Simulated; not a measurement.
# C2Tl2Pd, B3LYP: a self-consistent calculation at fixed positions

Program: an electronic-structure code (development build), plane waves with its own PAW datasets. The cell is a known structure type with other elements put in, at an estimated volume. It was generated, and needn't be a real material.

## Input

Lengths are in Å, energies in eV and positions fractional. Keys for the starting density, mixing and convergence are left out.

```yaml
crystal:
  lattice:
    - [2.472481, 4.282463, 0.0]
    - [-2.472481, 4.282463, 0.0]
    - [0.0, 0.0, 4.881006]
  atoms:
    - { symbol: C, position: [0.0, 0.0, 0.3809] }
    - { symbol: C, position: [0.0, 0.0, 0.6191] }
    - { symbol: Tl, position: [0.3333, 0.3334, 0.2775] }
    - { symbol: Tl, position: [0.6667, 0.6666, 0.7225] }
    - { symbol: Pd, position: [0.0, 0.0, 0.0], spin: 1.0 }
kpoints:
  mp_grid: { grid: [3, 3, 2], shift: [0, 0, 0] }
magnetization:
  spin_polarized: true
scf:
  occupations: { method: fermi_dirac }
hamiltonian:
  pseudopotentials: { kind: paw }
  xc: b3lyp
basis:
  ecutwfc: 420
```

## Result

The hybrid ran on the mesh above. Its free energy and density were then corrected to a 4×4×4 mesh, by adding the change that a BLYP run showed between the two meshes.

- Free energy: -30404.8178 eV per cell, -6080.9636 eV per atom (its zero depends on the PAW datasets)
- Valence electrons: 52
- k-points at the start of the run: 8
- Spin: collinear
- Total spin moment of the cell: about 0.1 μB

Electrons near each atom are the smooth valence density's integral over a sphere (radii in Å: C 1.06, Tl 1.40, Pd 1.40). The spheres may overlap, only waves up to 11 Å⁻¹ are summed, and the values aren't ionic charges. The spin moments are the program's own, from other spheres that don't overlap.

| Atom | Electrons | Spin moment, μB |
|---|---|---|
| C 1 | 4.71 | 0.00 |
| C 2 | 4.71 | 0.00 |
| Tl 3 | 11.20 | 0.01 |
| Tl 4 | 11.20 | 0.01 |
| Pd 5 | 17.96 | 0.00 |

Long-wave Fourier components of the smooth valence density, as its integral over the cell times exp(-iG·r), in electrons:

| h k l | d, Å | Re | Im |
|---|---|---|---|
| 0 0 1 | 4.881 | 6.88 | 0.00 |
| 1 0 0 | 4.282 | 11.5 | 0.00 |
| 1 1 0 | 4.282 | 11.5 | 0.00 |
| 0 1 0 | 4.282 | 11.5 | 0.00 |
| 1 0 1 | 3.219 | -2.89 | 0.00 |
| 1 0 -1 | 3.219 | 22.5 | 0.00 |
| 1 1 1 | 3.219 | 22.5 | 0.00 |
| 1 1 -1 | 3.219 | -2.89 | 0.00 |
| 0 1 1 | 3.219 | -2.91 | 0.00 |
| 0 1 -1 | 3.219 | 22.5 | 0.00 |
| 2 1 0 | 2.473 | 24.3 | 0.00 |
| 1 2 0 | 2.473 | 24.3 | 0.00 |
| 1 -1 0 | 2.473 | 24.3 | 0.00 |
| 0 0 2 | 2.441 | -0.14 | 0.00 |

This state isn't known to be the ground state.
